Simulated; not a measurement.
# Ge2Rh2Tb, PBE: a self-consistent calculation at fixed positions

Program: an electronic-structure code (development build), plane waves with its own PAW datasets. The cell matches entry 1538021 of the Crystallography Open Database, at 1.025 times its volume per atom.

## Input

Lengths are in Å, energies in eV and positions fractional. Keys for the starting density, mixing and convergence are left out.

```yaml
crystal:
  lattice:
    - [0.0, 4.152074, 0.0]
    - [4.152074, 0.0, 0.0]
    - [2.076037, 2.076037, -5.18253]
  atoms:
    - { symbol: Ge, position: [0.38, 0.38, 0.24] }
    - { symbol: Ge, position: [0.62, 0.62, 0.76] }
    - { symbol: Rh, position: [0.75, 0.25, 0.5] }
    - { symbol: Rh, position: [0.25, 0.75, 0.5] }
    - { symbol: Tb, position: [0.0, 0.0, 0.0] }
kpoints:
  mp_grid: { grid: [5, 5, 4], shift: [0.0, 0.0, 0.5] }
magnetization:
  spin_polarized: false
scf:
  occupations: { method: fermi_dirac }
  lower_state_search: "off"
hamiltonian:
  pseudopotentials: { kind: paw }
  xc: pbe
basis:
  ecutwfc: 420
```

## Result

- Free energy: -31338.8014 eV per cell, -6267.7603 eV per atom (its zero depends on the PAW datasets)
- Energy extrapolated to zero smearing: -31338.3590 eV per cell
- Valence electrons: 81
- k-points at the start of the run: 30
- Spin: not polarised

Electrons near each atom are the smooth valence density's integral over a sphere (radii in Å: Ge 1.40, Rh 1.40, Tb 1.40). The spheres may overlap, only waves up to 11 Å⁻¹ are summed, and the values aren't ionic charges.

| Atom | Electrons |
|---|---|
| Ge 1 | 13.40 |
| Ge 2 | 13.40 |
| Rh 3 | 16.45 |
| Rh 4 | 16.45 |
| Tb 5 | 16.89 |

Long-wave Fourier components of the smooth valence density, as its integral over the cell times exp(-iG·r), in electrons:

| h k l | d, Å | Re | Im |
|---|---|---|---|
| 0 0 1 | 5.183 | -11.7 | 0.00 |
| 0 1 0 | 3.854 | -2.25 | 0.00 |
| 0 1 1 | 3.854 | -2.25 | 0.00 |
| 1 0 0 | 3.854 | -2.25 | 0.00 |
| 1 0 1 | 3.854 | -2.25 | 0.00 |
| 1 1 1 | 2.936 | 9.47 | 0.00 |
| 1 -1 0 | 2.936 | 9.47 | 0.00 |
| 0 1 2 | 2.656 | 21.9 | 0.00 |
| 0 1 -1 | 2.656 | 21.9 | 0.00 |
| 1 0 2 | 2.656 | 21.9 | 0.00 |
| 1 0 -1 | 2.656 | 21.9 | 0.00 |
| 0 0 2 | 2.591 | 11.2 | 0.00 |
| 1 1 0 | 2.554 | 29.6 | 0.00 |
| 1 1 2 | 2.554 | 29.6 | 0.00 |

This state isn't known to be the ground state.
